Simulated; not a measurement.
# P4Cd2Si2, LDA: a self-consistent calculation at fixed positions

Program: an electronic-structure code (development build), plane waves with its own PAW datasets. The cell is a known structure type with other elements put in, then strained and with its atoms displaced. It was generated, and needn't be a real material.

## Input

Lengths are in Å, energies in eV and positions fractional. Keys for the starting density, mixing and convergence are left out.

```yaml
crystal:
  lattice:
    - [-0.071511, 5.825507, 0.03018]
    - [5.889919, -0.071511, 0.015125]
    - [2.89586, 2.850371, -5.160377]
  atoms:
    - { symbol: P, position: [0.371269, 0.402088, 0.749614] }
    - { symbol: P, position: [0.650087, 0.158384, 0.208749] }
    - { symbol: P, position: [0.906915, 0.859484, 0.718446] }
    - { symbol: P, position: [0.121381, 0.606919, 0.239556] }
    - { symbol: Cd, position: [0.518368, 0.490487, 0.993702] }
    - { symbol: Cd, position: [0.228282, 0.741004, 0.500088] }
    - { symbol: Si, position: [0.000193, 0.000642, 0.999149] }
    - { symbol: Si, position: [0.756743, 0.248486, 0.494658] }
kpoints:
  mp_grid: { grid: [4, 4, 4], shift: [0.0, 0.0, 0.0] }
magnetization:
  spin_polarized: false
scf:
  occupations: { method: fermi_dirac }
  lower_state_search: "off"
hamiltonian:
  pseudopotentials: { kind: paw }
  xc: lda
basis:
  ecutwfc: 420
```

## Result

- Free energy: -20355.1274 eV per cell, -2544.3909 eV per atom (its zero depends on the PAW datasets)
- Energy extrapolated to zero smearing: -20355.1183 eV per cell
- Valence electrons: 68
- k-points at the start of the run: 36
- Spin: not polarised

Electrons near each atom are the smooth valence density's integral over a sphere (radii in Å: P 1.39, Cd 1.40, Si 1.40). The spheres may overlap, only waves up to 11 Å⁻¹ are summed, and the values aren't ionic charges.

| Atom | Electrons |
|---|---|
| P 1 | 4.55 |
| P 2 | 4.66 |
| P 3 | 4.72 |
| P 4 | 4.57 |
| Cd 5 | 19.23 |
| Cd 6 | 19.19 |
| Si 7 | 3.08 |
| Si 8 | 3.11 |

Long-wave Fourier components of the smooth valence density, as its integral over the cell times exp(-iG·r), in electrons:

| h k l | d, Å | Re | Im |
|---|---|---|---|
| 0 0 1 | 5.183 | 0.41 | 0.67 |
| 0 1 0 | 5.132 | -17.1 | 13.5 |
| 0 1 1 | 5.108 | -15.2 | -17.3 |
| 1 0 0 | 5.100 | -11.1 | -12.7 |
| 1 0 1 | 5.055 | -16.9 | 15.9 |
| 1 -1 0 | 4.192 | -0.39 | -4.15 |
| 1 1 1 | 4.091 | 0.26 | -2.87 |
| 1 -1 -1 | 3.265 | 29.1 | -10.1 |
| 1 -1 1 | 3.254 | 29.8 | 7.49 |
| 1 1 0 | 3.228 | 31.2 | 9.90 |
| 1 1 2 | 3.194 | 31.2 | -4.83 |
| 0 1 -1 | 2.987 | -11.1 | -13.4 |
| 1 0 -1 | 2.985 | -15.2 | 14.6 |
| 0 1 2 | 2.973 | -12.1 | 9.79 |

This state isn't known to be the ground state.
